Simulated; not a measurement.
# Ru2Mo2, PBE: a self-consistent calculation at fixed positions

Program: an electronic-structure code (development build), plane waves with its own PAW datasets. The cell is a known structure type with other elements put in, then strained and with its atoms displaced. It was generated, and needn't be a real material.

## Input

Lengths are in Å, energies in eV and positions fractional. Keys for the starting density, mixing and convergence are left out.

```yaml
crystal:
  lattice:
    - [4.418793, 0.009503, 0.004789]
    - [0.005905, 2.73811, -0.009666]
    - [0.005195, -0.016873, 4.781771]
  atoms:
    - { symbol: Ru, position: [0.250148, 0.511535, 0.672407] }
    - { symbol: Ru, position: [0.756899, 0.50877, 0.324298] }
    - { symbol: Mo, position: [0.252992, 0.980288, 0.183262] }
    - { symbol: Mo, position: [0.759281, 0.979374, 0.827124] }
kpoints:
  mp_grid: { grid: [4, 7, 4], shift: [0.0, 0.0, 0.5] }
magnetization:
  spin_polarized: false
scf:
  occupations: { method: gaussian, width: 0.0723 }
  lower_state_search: "off"
hamiltonian:
  pseudopotentials: { kind: paw }
  xc: pbe
basis:
  ecutwfc: 420
```

## Result

- Free energy: -21669.1174 eV per cell, -5417.2794 eV per atom (its zero depends on the PAW datasets)
- Energy extrapolated to zero smearing: -21669.1059 eV per cell
- Valence electrons: 60
- k-points at the start of the run: 56
- Spin: not polarised

Electrons near each atom are the smooth valence density's integral over a sphere (radii in Å: Ru 1.40, Mo 1.40). The spheres may overlap, only waves up to 11 Å⁻¹ are summed, and the values aren't ionic charges.

| Atom | Electrons |
|---|---|
| Ru 1 | 15.45 |
| Ru 2 | 15.47 |
| Mo 3 | 12.93 |
| Mo 4 | 12.91 |

Long-wave Fourier components of the smooth valence density, as its integral over the cell times exp(-iG·r), in electrons:

| h k l | d, Å | Re | Im |
|---|---|---|---|
| 0 0 1 | 4.782 | -2.39 | -0.43 |
| 1 0 0 | 4.419 | 0.95 | -0.03 |
| 1 0 1 | 3.249 | 3.33 | 0.86 |
| 1 0 -1 | 3.242 | -3.40 | 0.52 |
| 0 1 0 | 2.738 | -3.85 | 2.92 |
| 0 0 2 | 2.391 | -15.9 | 0.29 |
| 0 1 -1 | 2.383 | 11.9 | 0.29 |
| 0 1 1 | 2.369 | 11.6 | 0.11 |
| 1 1 0 | 2.332 | 0.01 | 0.03 |
| 1 -1 0 | 2.323 | -0.18 | -0.06 |
| 2 0 0 | 2.209 | -23.6 | 1.38 |
| 1 0 2 | 2.105 | -17.8 | 0.80 |
| 1 0 -2 | 2.101 | 17.3 | -0.23 |
| 1 1 -1 | 2.100 | 19.5 | -0.04 |

This state isn't known to be the ground state.
